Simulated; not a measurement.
# Te8Os4, r2SCAN with spin-orbit coupling: a self-consistent calculation at fixed positions

Program: an electronic-structure code (development build), plane waves with its own PAW datasets. The cell is strained, with displaced atoms. It was generated, and needn't be a real material.

## Input

Lengths are in Å, energies in eV and positions fractional. Keys for the starting density, mixing and convergence are left out.

```yaml
crystal:
  lattice:
    - [6.491402, -0.001868, 0.001971]
    - [-0.001868, 6.387775, -0.0495]
    - [0.001971, -0.0495, 6.576382]
  atoms:
    - { symbol: Te, position: [0.409878, 0.418188, 0.353053] }
    - { symbol: Te, position: [0.147569, 0.577268, 0.858383] }
    - { symbol: Te, position: [0.861386, 0.143797, 0.625063] }
    - { symbol: Te, position: [0.614778, 0.865618, 0.14893] }
    - { symbol: Te, position: [0.658531, 0.619412, 0.593838] }
    - { symbol: Te, position: [0.863827, 0.364747, 0.111953] }
    - { symbol: Te, position: [0.126354, 0.852381, 0.399291] }
    - { symbol: Te, position: [0.395151, 0.141611, 0.873159] }
    - { symbol: Os, position: [0.992638, 0.998262, 0.975516] }
    - { symbol: Os, position: [0.488407, 0.959072, 0.510711] }
    - { symbol: Os, position: [0.497278, 0.510272, 0.006114] }
    - { symbol: Os, position: [0.985489, 0.4932, 0.485866] }
kpoints:
  mp_grid: { grid: [3, 3, 3], shift: [0.0, 0.0, 0.5] }
magnetization:
  noncollinear: true
  spin_orbit: true
scf:
  occupations: { method: fermi_dirac }
hamiltonian:
  pseudopotentials: { kind: paw_fr }
  xc: r2scan
basis:
  ecutwfc: 500
```

## Result

- Free energy: -101355.9453 eV per cell, -8446.3288 eV per atom (its zero depends on the PAW datasets)
- Energy extrapolated to zero smearing: -101355.9191 eV per cell
- Valence electrons: 192
- k-points at the start of the run: 14
- Spin: spinor wavefunctions, with every site's spin moment under 0.01 μB

Electrons near each atom are the smooth valence density's integral over a sphere (radii in Å: Te 1.40, Os 1.40). The spheres may overlap, only waves up to 11 Å⁻¹ are summed, and the values aren't ionic charges.

| Atom | Electrons |
|---|---|
| Te 1 | 14.34 |
| Te 2 | 14.24 |
| Te 3 | 14.26 |
| Te 4 | 14.27 |
| Te 5 | 14.49 |
| Te 6 | 14.24 |
| Te 7 | 14.26 |
| Te 8 | 14.22 |
| Os 9 | 14.69 |
| Os 10 | 15.02 |
| Os 11 | 15.24 |
| Os 12 | 15.21 |

Long-wave Fourier components of the smooth valence density, as its integral over the cell times exp(-iG·r), in electrons:

| h k l | d, Å | Re | Im |
|---|---|---|---|
| 0 0 1 | 6.576 | -3.73 | 0.12 |
| 1 0 0 | 6.491 | -4.56 | 5.59 |
| 0 1 0 | 6.387 | -9.10 | 2.56 |
| 1 0 1 | 4.621 | 0.42 | 2.92 |
| 1 0 -1 | 4.618 | -5.16 | -10.2 |
| 0 1 -1 | 4.617 | -6.66 | -15.5 |
| 1 -1 0 | 4.554 | -3.71 | 5.84 |
| 1 1 0 | 4.551 | 4.41 | -4.36 |
| 0 1 1 | 4.547 | 6.75 | -6.10 |
| 1 -1 1 | 3.764 | 17.0 | 1.94 |
| 1 1 -1 | 3.761 | 14.7 | 10.4 |
| 1 1 1 | 3.724 | 7.62 | 3.33 |
| 1 -1 -1 | 3.724 | 15.5 | 7.29 |
| 0 0 2 | 3.288 | 39.7 | 2.97 |

This state isn't known to be the ground state.
